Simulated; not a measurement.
# GaPr3, PBE +U: a self-consistent calculation at fixed positions

Program: an electronic-structure code (development build), plane waves with its own PAW datasets. The cell matches entry 1523113 of the Crystallography Open Database, at 1.013 times its volume per atom.

## Input

Lengths are in Å, energies in eV and positions fractional. Keys for the starting density, mixing and convergence are left out.

```yaml
crystal:
  lattice:
    - [5.53332783, 0.0, 0.0]
    - [0.0, 5.53332783, 0.0]
    - [0.0, 0.0, 5.53332783]
  atoms:
    - { symbol: Ga, position: [0.0, 0.0, 0.0] }
    - { symbol: Pr, position: [0.0, 0.5, 0.5] }
    - { symbol: Pr, position: [0.5, 0.0, 0.5] }
    - { symbol: Pr, position: [0.5, 0.5, 0.0] }
kpoints:
  mp_grid: { grid: [3, 3, 3], shift: [0.5, 0.5, 0.5] }
magnetization:
  spin_polarized: true
scf:
  occupations: { method: fermi_dirac }
hamiltonian:
  pseudopotentials: { kind: paw }
  xc: pbe
  hubbard:
    projectors: all-electron-ortho-atomic
    sites: [{ species: Pr, l: f, u_eff: 4.16 }]
basis:
  ecutwfc: 420
```

## Result

- Free energy: -24584.2700 eV per cell, -6146.0675 eV per atom (its zero depends on the PAW datasets)
- Energy extrapolated to zero smearing: -24584.1725 eV per cell
- Valence electrons: 52
- k-points at the start of the run: 14 (the crystal's symmetry wasn't imposed)
- Spin: collinear
- Total spin moment of the cell: about 8.0 μB

Electrons near each atom are the smooth valence density's integral over a sphere (radii in Å: Ga 1.40, Pr 1.40). The spheres may overlap, only waves up to 11 Å⁻¹ are summed, and the values aren't ionic charges. The spin moments are the program's own, from other spheres that don't overlap.

| Atom | Electrons | Spin moment, μB |
|---|---|---|
| Ga 1 | 11.59 | -0.05 |
| Pr 2 | 10.27 | 2.48 |
| Pr 3 | 10.27 | 2.48 |
| Pr 4 | 10.27 | 2.48 |

Long-wave Fourier components of the smooth valence density, as its integral over the cell times exp(-iG·r), in electrons:

| h k l | d, Å | Re | Im |
|---|---|---|---|
| 0 0 1 | 5.533 | 1.80 | 0.00 |
| 0 1 0 | 5.533 | 1.80 | 0.00 |
| 1 0 0 | 5.533 | 1.80 | 0.00 |
| 0 1 1 | 3.913 | 2.89 | 0.00 |
| 0 1 -1 | 3.913 | 2.89 | 0.00 |
| 1 0 1 | 3.913 | 2.88 | 0.00 |
| 1 0 -1 | 3.913 | 2.89 | 0.00 |
| 1 1 0 | 3.913 | 2.88 | 0.00 |
| 1 -1 0 | 3.913 | 2.88 | 0.00 |
| 1 1 1 | 3.195 | 27.3 | 0.00 |
| 1 1 -1 | 3.195 | 27.3 | 0.00 |
| 1 -1 1 | 3.195 | 27.2 | 0.00 |
| 1 -1 -1 | 3.195 | 27.3 | 0.00 |
| 0 0 2 | 2.767 | 23.4 | 0.00 |

This state isn't known to be the ground state. An open f shell has many self-consistent states, and a run often ends in a higher one.
